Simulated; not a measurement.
# W2Al2B2, PBE +U with spin-orbit coupling: a self-consistent calculation at fixed positions

Program: an electronic-structure code (development build), plane waves with its own PAW datasets. The cell is strained, with displaced atoms. It was generated, and needn't be a real material.

## Input

Lengths are in Å, energies in eV and positions fractional. Keys for the starting density, mixing and convergence are left out.

```yaml
crystal:
  lattice:
    - [3.230731, 0.030585, 0.010453]
    - [1.548945, -7.055161, -0.001322]
    - [-0.010128, -0.002922, -3.137672]
  atoms:
    - { symbol: W, position: [0.895736, 0.172047, 0.750468] }
    - { symbol: W, position: [0.086827, 0.824273, 0.259248] }
    - { symbol: Al, position: [0.286244, 0.410135, 0.267592] }
    - { symbol: Al, position: [0.677594, 0.613334, 0.73296] }
    - { symbol: B, position: [0.474575, 0.055056, 0.229039] }
    - { symbol: B, position: [0.525647, 0.935843, 0.736662] }
kpoints:
  mp_grid: { grid: [6, 3, 6], shift: [0.0, 0.5, 0.5] }
magnetization:
  noncollinear: true
  spin_orbit: true
scf:
  occupations: { method: cold, width: 0.0795 }
hamiltonian:
  pseudopotentials: { kind: paw_fr }
  xc: pbe
  hubbard:
    projectors: all-electron-ortho-atomic
    sites: [{ species: W, l: d, u_eff: 6.38 }]
basis:
  ecutwfc: 420
```

## Result

- Free energy: -22191.5971 eV per cell, -3698.5995 eV per atom (its zero depends on the PAW datasets)
- Energy extrapolated to zero smearing: -22191.5969 eV per cell
- Valence electrons: 40
- k-points at the start of the run: 54
- Spin: spinor wavefunctions, with every site's spin moment under 0.01 μB

Electrons near each atom are the smooth valence density's integral over a sphere (radii in Å: W 1.40, Al 1.40, B 1.15). The spheres may overlap, only waves up to 11 Å⁻¹ are summed, and the values aren't ionic charges.

| Atom | Electrons |
|---|---|
| W 1 | 12.69 |
| W 2 | 12.84 |
| Al 3 | 2.39 |
| Al 4 | 2.57 |
| B 5 | 3.37 |
| B 6 | 3.41 |

Eigenvalues of the Hubbard occupation matrices (spin and orbital together):

- W 1 5d: 0.37 0.37 0.43 0.43 0.51 0.51 0.60 0.60 0.65 0.65
- W 2 5d: 0.36 0.36 0.45 0.45 0.54 0.54 0.60 0.60 0.65 0.65

Long-wave Fourier components of the smooth valence density, as its integral over the cell times exp(-iG·r), in electrons:

| h k l | d, Å | Re | Im |
|---|---|---|---|
| 0 1 0 | 7.069 | 12.5 | 0.55 |
| 0 2 0 | 3.535 | -7.02 | -0.18 |
| 1 0 0 | 3.162 | 9.49 | 0.66 |
| 0 0 1 | 3.138 | -0.53 | 0.01 |
| 1 1 0 | 3.136 | 10.4 | 0.83 |
| 0 1 1 | 2.870 | 10.9 | -0.35 |
| 0 1 -1 | 2.866 | -11.0 | -0.67 |
| 1 -1 0 | 2.688 | -3.15 | 0.08 |
| 1 2 0 | 2.641 | -1.63 | -0.10 |
| 0 3 0 | 2.357 | -9.45 | -0.32 |
| 0 2 1 | 2.349 | 7.64 | -0.28 |
| 0 2 -1 | 2.345 | -7.17 | -0.51 |
| 1 0 -1 | 2.235 | 5.39 | 0.46 |
| 1 1 -1 | 2.225 | -5.03 | -0.39 |

A later search on this cell and these settings reached a lower state, so the state above isn't the ground state.
